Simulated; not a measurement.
# Sb4Nd3Ag7, PBEsol: a self-consistent calculation at fixed positions

Program: an electronic-structure code (development build), plane waves with its own PAW datasets. The cell is a known structure type with other elements put in, then strained and with its atoms displaced. It was generated, and needn't be a real material.

## Input

Lengths are in Å, energies in eV and positions fractional. Keys for the starting density, mixing and convergence are left out.

```yaml
crystal:
  lattice:
    - [-0.070854, 4.465464, 0.01528]
    - [8.687447, -2.368399, 0.001032]
    - [-1.931277, 2.233651, -8.409196]
  atoms:
    - { symbol: Sb, position: [0.326397, 0.124552, 0.430234] }
    - { symbol: Sb, position: [0.670604, 0.851916, 0.5362] }
    - { symbol: Nd, position: [0.092578, 0.656475, 0.331822] }
    - { symbol: Nd, position: [0.778613, 0.360405, 0.681284] }
    - { symbol: Nd, position: [0.405589, 0.010053, 0.009954] }
    - { symbol: Ag, position: [0.136478, 0.062769, 0.714191] }
    - { symbol: Ag, position: [0.75092, 0.908601, 0.259213] }
    - { symbol: Ag, position: [0.388134, 0.582457, 0.823136] }
    - { symbol: Ag, position: [0.632781, 0.402906, 0.152449] }
    - { symbol: Ag, position: [0.0636, 0.679942, 0.640898] }
    - { symbol: Ag, position: [0.984831, 0.29578, 0.282633] }
    - { symbol: Ag, position: [0.484985, 0.509015, 0.499463] }
    - { symbol: Sb, position: [0.180709, 0.360181, 0.011877] }
    - { symbol: Sb, position: [0.832861, 0.693106, 0.984627] }
kpoints:
  mp_grid: { grid: [4, 2, 2], shift: [0.5, 0.0, 0.5] }
magnetization:
  spin_polarized: false
scf:
  occupations: { method: fermi_dirac }
  lower_state_search: "off"
hamiltonian:
  pseudopotentials: { kind: paw }
  xc: pbesol
basis:
  ecutwfc: 420
```

## Result

- Free energy: -99991.8590 eV per cell, -7142.2756 eV per atom (its zero depends on the PAW datasets)
- Energy extrapolated to zero smearing: -99990.7998 eV per cell
- Valence electrons: 235
- k-points at the start of the run: 8
- Spin: not polarised

Electrons near each atom are the smooth valence density's integral over a sphere (radii in Å: Sb 1.40, Nd 1.40, Ag 1.40). The spheres may overlap, only waves up to 11 Å⁻¹ are summed, and the values aren't ionic charges.

| Atom | Electrons |
|---|---|
| Sb 1 | 13.10 |
| Sb 2 | 13.24 |
| Nd 3 | 11.67 |
| Nd 4 | 11.55 |
| Nd 5 | 11.43 |
| Ag 6 | 18.07 |
| Ag 7 | 18.20 |
| Ag 8 | 18.31 |
| Ag 9 | 18.36 |
| Ag 10 | 18.28 |
| Ag 11 | 18.19 |
| Ag 12 | 18.22 |
| Sb 13 | 13.36 |
| Sb 14 | 13.23 |

Long-wave Fourier components of the smooth valence density, as its integral over the cell times exp(-iG·r), in electrons:

| h k l | d, Å | Re | Im |
|---|---|---|---|
| 0 1 0 | 8.435 | -27.4 | 5.18 |
| 0 0 1 | 8.415 | -17.1 | -5.52 |
| 0 1 -1 | 6.749 | 12.6 | -4.44 |
| 0 1 1 | 5.392 | -27.2 | -14.6 |
| 1 -1 1 | 4.264 | 9.13 | 4.52 |
| 0 2 0 | 4.218 | 12.9 | 1.68 |
| 1 0 0 | 4.213 | 3.79 | -2.40 |
| 0 0 2 | 4.207 | -7.40 | -11.9 |
| 1 -1 0 | 4.161 | 23.6 | -1.29 |
| 0 2 -1 | 4.156 | -42.5 | 2.60 |
| 0 1 -2 | 4.149 | -4.03 | 8.28 |
| 1 0 1 | 4.088 | 27.6 | 1.49 |
| 1 -2 1 | 3.574 | -10.4 | -5.00 |
| 1 -1 2 | 3.524 | -12.2 | -7.79 |

This state isn't known to be the ground state.
